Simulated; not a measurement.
# MnFeP, r2SCAN: a self-consistent calculation at fixed positions

Program: an electronic-structure code (development build), plane waves with its own PAW datasets. The cell is a crystal's, with a point defect. It was generated, and needn't be a real material.

## Input

Lengths are in Å, energies in eV and positions fractional. Keys for the starting density, mixing and convergence are left out.

```yaml
crystal:
  lattice:
    - [-0.009835, 2.783704, 2.797504]
    - [2.798944, -0.052375, 2.840045]
    - [2.736602, 2.763902, 0.009968]
  atoms:
    - { symbol: Mn, position: [0.994917, 0.047883, 0.020247] }
    - { symbol: Fe, position: [0.296999, 0.236066, 0.205021] }
    - { symbol: P, position: [0.543442, 0.496915, 0.515691] }
kpoints:
  mp_grid: { grid: [6, 6, 6], shift: [0.5, 0.0, 0.0] }
magnetization:
  spin_polarized: false
scf:
  occupations: { method: cold, width: 0.064 }
  lower_state_search: "off"
hamiltonian:
  pseudopotentials: { kind: paw }
  xc: r2scan
basis:
  ecutwfc: 500
```

## Result

- Free energy: -9147.4764 eV per cell, -3049.1588 eV per atom (its zero depends on the PAW datasets)
- Energy extrapolated to zero smearing: -9147.4754 eV per cell
- Valence electrons: 36
- k-points at the start of the run: 108
- Spin: not polarised

Electrons near each atom are the smooth valence density's integral over a sphere (radii in Å: Mn 1.40, Fe 1.40, P 1.39). The spheres may overlap, only waves up to 11 Å⁻¹ are summed, and the values aren't ionic charges.

| Atom | Electrons |
|---|---|
| Mn 1 | 14.61 |
| Fe 2 | 16.31 |
| P 3 | 4.69 |

Long-wave Fourier components of the smooth valence density, as the integral over the cell of the density times exp(-iG·r), in electrons:

| h k l | d, Å | Re | Im |
|---|---|---|---|
| 0 1 0 | 3.288 | 9.43 | -15.3 |
| 1 0 0 | 3.223 | 5.41 | -10.5 |
| 1 1 1 | 3.207 | 7.17 | 8.38 |
| 0 0 1 | 3.192 | 12.1 | -12.6 |
| 1 1 0 | 2.813 | 0.23 | -0.74 |
| 1 0 1 | 2.799 | 0.23 | -1.35 |
| 0 1 1 | 2.772 | 0.19 | -8.24 |
| 0 1 -1 | 1.996 | 15.8 | -2.88 |
| 1 -1 0 | 1.995 | 15.0 | -0.76 |
| 1 2 1 | 1.993 | 14.2 | -3.53 |
| 2 1 1 | 1.973 | 15.2 | -4.59 |
| 1 0 -1 | 1.956 | 14.2 | -3.33 |
| 1 1 2 | 1.945 | 14.0 | -0.87 |
| 1 2 0 | 1.712 | 6.16 | 3.49 |

This state isn't known to be the ground state. Spin polarisation was switched off, and a magnetic state may lie much lower.
